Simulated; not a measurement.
# Zn2Fe4O8, PBE +U: a self-consistent calculation at fixed positions

Program: an electronic-structure code (development build), plane waves with its own PAW datasets. The cell matches entry 9012441 of the Crystallography Open Database, at 0.983 times its volume per atom.

## Input

Lengths are in Å, energies in eV and positions fractional. Keys for the starting density, mixing and convergence are left out.

```yaml
crystal:
  lattice:
    - [0.0, 4.18460139, 4.18460139]
    - [4.18460139, 0.0, 4.18460139]
    - [4.18460139, 4.18460139, 0.0]
  atoms:
    - { symbol: Zn, position: [0.0, 0.0, 0.0] }
    - { symbol: Zn, position: [0.25, 0.25, 0.25] }
    - { symbol: Fe, position: [0.625, 0.625, 0.625], spin: 4.0 }
    - { symbol: Fe, position: [0.125, 0.625, 0.625], spin: -4.0 }
    - { symbol: Fe, position: [0.625, 0.625, 0.125], spin: 4.0 }
    - { symbol: Fe, position: [0.625, 0.125, 0.625], spin: -4.0 }
    - { symbol: O, position: [0.38, 0.38, 0.38] }
    - { symbol: O, position: [0.39, 0.87, 0.87] }
    - { symbol: O, position: [0.38, 0.38, 0.86] }
    - { symbol: O, position: [0.87, 0.39, 0.87] }
    - { symbol: O, position: [0.86, 0.38, 0.38] }
    - { symbol: O, position: [0.87, 0.87, 0.87] }
    - { symbol: O, position: [0.38, 0.86, 0.38] }
    - { symbol: O, position: [0.87, 0.87, 0.39] }
kpoints:
  mp_grid: { grid: [4, 4, 4], shift: [0.0, 0.0, 0.0] }
magnetization:
  spin_polarized: true
scf:
  occupations: { method: fermi_dirac }
hamiltonian:
  pseudopotentials: { kind: paw }
  xc: pbe
  hubbard:
    projectors: all-electron-ortho-atomic
    sites: [{ species: Fe, l: d, u_eff: 5.16 }]
basis:
  ecutwfc: 420
```

## Result

- Free energy: -29088.8886 eV per cell, -2077.7778 eV per atom (its zero depends on the PAW datasets)
- Energy extrapolated to zero smearing: -29088.8886 eV per cell
- Valence electrons: 136
- k-points at the start of the run: 18
- Spin: collinear
- Total spin moment of the cell: about 0.0 μB

Electrons near each atom are the smooth valence density's integral over a sphere (radii in Å: Zn 1.40, Fe 1.40, O 0.95). The spheres may overlap, only waves up to 11 Å⁻¹ are summed, and the values aren't ionic charges. The spin moments are the program's own, from other spheres that don't overlap.

| Atom | Electrons | Spin moment, μB |
|---|---|---|
| Zn 1 | 12.28 | 0.00 |
| Zn 2 | 12.28 | 0.00 |
| Fe 3 | 15.63 | 3.96 |
| Fe 4 | 15.63 | -3.96 |
| Fe 5 | 15.63 | 3.96 |
| Fe 6 | 15.63 | -3.96 |
| O 7 | 5.75 | -0.10 |
| O 8 | 5.75 | 0.10 |
| O 9 | 5.75 | -0.10 |
| O 10 | 5.75 | 0.10 |
| O 11 | 5.75 | 0.10 |
| O 12 | 5.75 | -0.10 |
| O 13 | 5.75 | 0.10 |
| O 14 | 5.75 | -0.10 |

Long-wave Fourier components of the smooth valence density, as its integral over the cell times exp(-iG·r), in electrons:

| h k l | d, Å | Re | Im |
|---|---|---|---|
| 0 0 1 | 4.832 | -10.4 | 10.4 |
| 0 1 0 | 4.832 | -10.4 | 10.4 |
| 1 0 0 | 4.832 | -10.4 | 10.4 |
| 1 1 1 | 4.832 | -10.4 | -10.4 |
| 0 1 -1 | 2.959 | 16.8 | 0.00 |
| 1 0 -1 | 2.959 | 16.8 | 0.00 |
| 1 1 2 | 2.959 | 16.8 | 0.00 |
| 1 2 1 | 2.959 | 16.8 | 0.00 |
| 1 -1 0 | 2.959 | 16.8 | 0.00 |
| 2 1 1 | 2.959 | 16.8 | 0.00 |
| 0 1 2 | 2.523 | 21.4 | 21.4 |
| 0 2 1 | 2.523 | 21.4 | 21.4 |
| 1 0 2 | 2.523 | 21.4 | 21.4 |
| 1 1 -1 | 2.523 | 21.4 | -21.4 |

This state isn't known to be the ground state.
